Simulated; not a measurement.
# O4S2Bi2Ba2, LDA: a self-consistent calculation at fixed positions

Program: an electronic-structure code (development build), plane waves with its own PAW datasets. The cell is a known structure type with other elements put in, then strained and with its atoms displaced. It was generated, and needn't be a real material.

## Input

Lengths are in Å, energies in eV and positions fractional. Keys for the starting density, mixing and convergence are left out.

```yaml
crystal:
  lattice:
    - [5.787156, -0.02111, -0.012257]
    - [2.918046, -6.69856, 0.010802]
    - [0.011795, 0.014057, -5.575319]
  atoms:
    - { symbol: O, position: [0.250276, 0.99943, 0.979369] }
    - { symbol: O, position: [0.754296, 0.98835, 0.485062] }
    - { symbol: O, position: [0.732975, 0.994898, 0.990572] }
    - { symbol: O, position: [0.267039, 0.995486, 0.495934] }
    - { symbol: S, position: [0.740256, 0.510733, 0.745645] }
    - { symbol: S, position: [0.247553, 0.497143, 0.242503] }
    - { symbol: Bi, position: [0.04468, 0.862422, 0.748311] }
    - { symbol: Bi, position: [0.920649, 0.133386, 0.243081] }
    - { symbol: Ba, position: [0.386715, 0.199945, 0.746554] }
    - { symbol: Ba, position: [0.594227, 0.792826, 0.252822] }
kpoints:
  mp_grid: { grid: [4, 3, 3], shift: [0.5, 0.5, 0.0] }
magnetization:
  spin_polarized: false
scf:
  occupations: { method: fermi_dirac }
  lower_state_search: "off"
hamiltonian:
  pseudopotentials: { kind: paw }
  xc: lda
basis:
  ecutwfc: 420
```

## Result

- Free energy: -39693.9585 eV per cell, -3969.3959 eV per atom (its zero depends on the PAW datasets)
- Energy extrapolated to zero smearing: -39693.8138 eV per cell
- Valence electrons: 86
- k-points at the start of the run: 18
- Spin: not polarised

Electrons near each atom are the smooth valence density's integral over a sphere (radii in Å: O 0.95, S 1.32, Bi 1.40, Ba 1.40). The spheres may overlap, only waves up to 11 Å⁻¹ are summed, and the values aren't ionic charges.

| Atom | Electrons |
|---|---|
| O 1 | 5.65 |
| O 2 | 5.70 |
| O 3 | 5.69 |
| O 4 | 5.65 |
| S 5 | 4.96 |
| S 6 | 4.96 |
| Bi 7 | 12.84 |
| Bi 8 | 12.76 |
| Ba 9 | 7.56 |
| Ba 10 | 7.56 |

Long-wave Fourier components of the smooth valence density, as its integral over the cell times exp(-iG·r), in electrons:

| h k l | d, Å | Re | Im |
|---|---|---|---|
| 0 1 0 | 6.688 | 33.9 | 1.38 |
| 0 0 1 | 5.575 | 0.18 | 0.41 |
| 1 1 0 | 5.325 | 8.07 | 1.54 |
| 1 0 0 | 5.297 | 9.33 | 1.62 |
| 0 1 -1 | 4.293 | 5.18 | -1.18 |
| 0 1 1 | 4.272 | -5.05 | -0.34 |
| 1 1 1 | 3.855 | -6.12 | -1.36 |
| 1 0 1 | 3.852 | 7.21 | 0.86 |
| 1 1 -1 | 3.847 | 6.92 | 1.50 |
| 1 0 -1 | 3.829 | -6.60 | -0.86 |
| 1 2 0 | 3.544 | 6.27 | 0.81 |
| 1 -1 0 | 3.519 | 8.78 | 0.66 |
| 0 2 0 | 3.344 | 15.7 | 0.64 |
| 1 2 -1 | 2.993 | 26.1 | 2.02 |

This state isn't known to be the ground state.
